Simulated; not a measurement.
# Zn5Li, HSE06: a self-consistent calculation at fixed positions

Program: an electronic-structure code (development build), plane waves with its own PAW datasets. The cell is a known structure type with other elements put in, at an estimated volume. It was generated, and needn't be a real material.

## Input

Lengths are in Å, energies in eV and positions fractional. Keys for the starting density, mixing and convergence are left out.

```yaml
crystal:
  lattice:
    - [2.561943, 4.437416, 0.0]
    - [-2.561943, 4.437416, 0.0]
    - [0.0, 0.0, 4.067444]
  atoms:
    - { symbol: Zn, position: [0.3333, 0.3334, 0.0] }
    - { symbol: Zn, position: [0.6666, 0.6667, 0.0] }
    - { symbol: Li, position: [0.0, 0.0, 0.0] }
    - { symbol: Zn, position: [0.5, 0.5, 0.5] }
    - { symbol: Zn, position: [0.5, 0.0, 0.5] }
    - { symbol: Zn, position: [0.0, 0.5, 0.5] }
kpoints:
  mp_grid: { grid: [2, 2, 3], shift: [0, 0, 0] }
magnetization:
  spin_polarized: false
scf:
  occupations: { method: fermi_dirac }
hamiltonian:
  pseudopotentials: { kind: paw }
  xc: hse06
basis:
  ecutwfc: 420
```

## Result

The hybrid ran on the mesh above. Its free energy and density were then corrected to a 4×4×5 mesh, by adding the change that a PBE run showed between the two meshes.

- Free energy: -16799.8503 eV per cell, -2799.9750 eV per atom (its zero depends on the PAW datasets)
- Valence electrons: 63
- k-points at the start of the run: 6
- Spin: not polarised

Electrons near each atom are the smooth valence density's integral over a sphere (radii in Å: Zn 1.40, Li 1.40). The spheres may overlap, only waves up to 11 Å⁻¹ are summed, and the values aren't ionic charges.

| Atom | Electrons |
|---|---|
| Zn 1 | 11.47 |
| Zn 2 | 11.47 |
| Li 3 | 2.57 |
| Zn 4 | 11.56 |
| Zn 5 | 11.56 |
| Zn 6 | 11.56 |

Long-wave Fourier components of the smooth valence density, as its integral over the cell times exp(-iG·r), in electrons:

| h k l | d, Å | Re | Im |
|---|---|---|---|
| 1 1 0 | 4.437 | -17.8 | 0.00 |
| 0 1 0 | 4.437 | -17.8 | 0.00 |
| 1 0 0 | 4.437 | -17.8 | 0.00 |
| 0 0 1 | 4.067 | -7.53 | 0.00 |
| 1 1 1 | 2.998 | 1.82 | 0.00 |
| 1 1 -1 | 2.998 | 1.82 | 0.00 |
| 0 1 1 | 2.998 | 1.82 | 0.00 |
| 0 1 -1 | 2.998 | 1.82 | 0.00 |
| 1 0 1 | 2.998 | 1.82 | 0.00 |
| 1 0 -1 | 2.998 | 1.82 | 0.00 |
| 1 2 0 | 2.562 | 9.39 | 0.00 |
| 2 1 0 | 2.562 | 9.39 | 0.00 |
| 1 -1 0 | 2.562 | 9.39 | 0.01 |
| 2 2 0 | 2.219 | 15.4 | 0.00 |

This state isn't known to be the ground state.
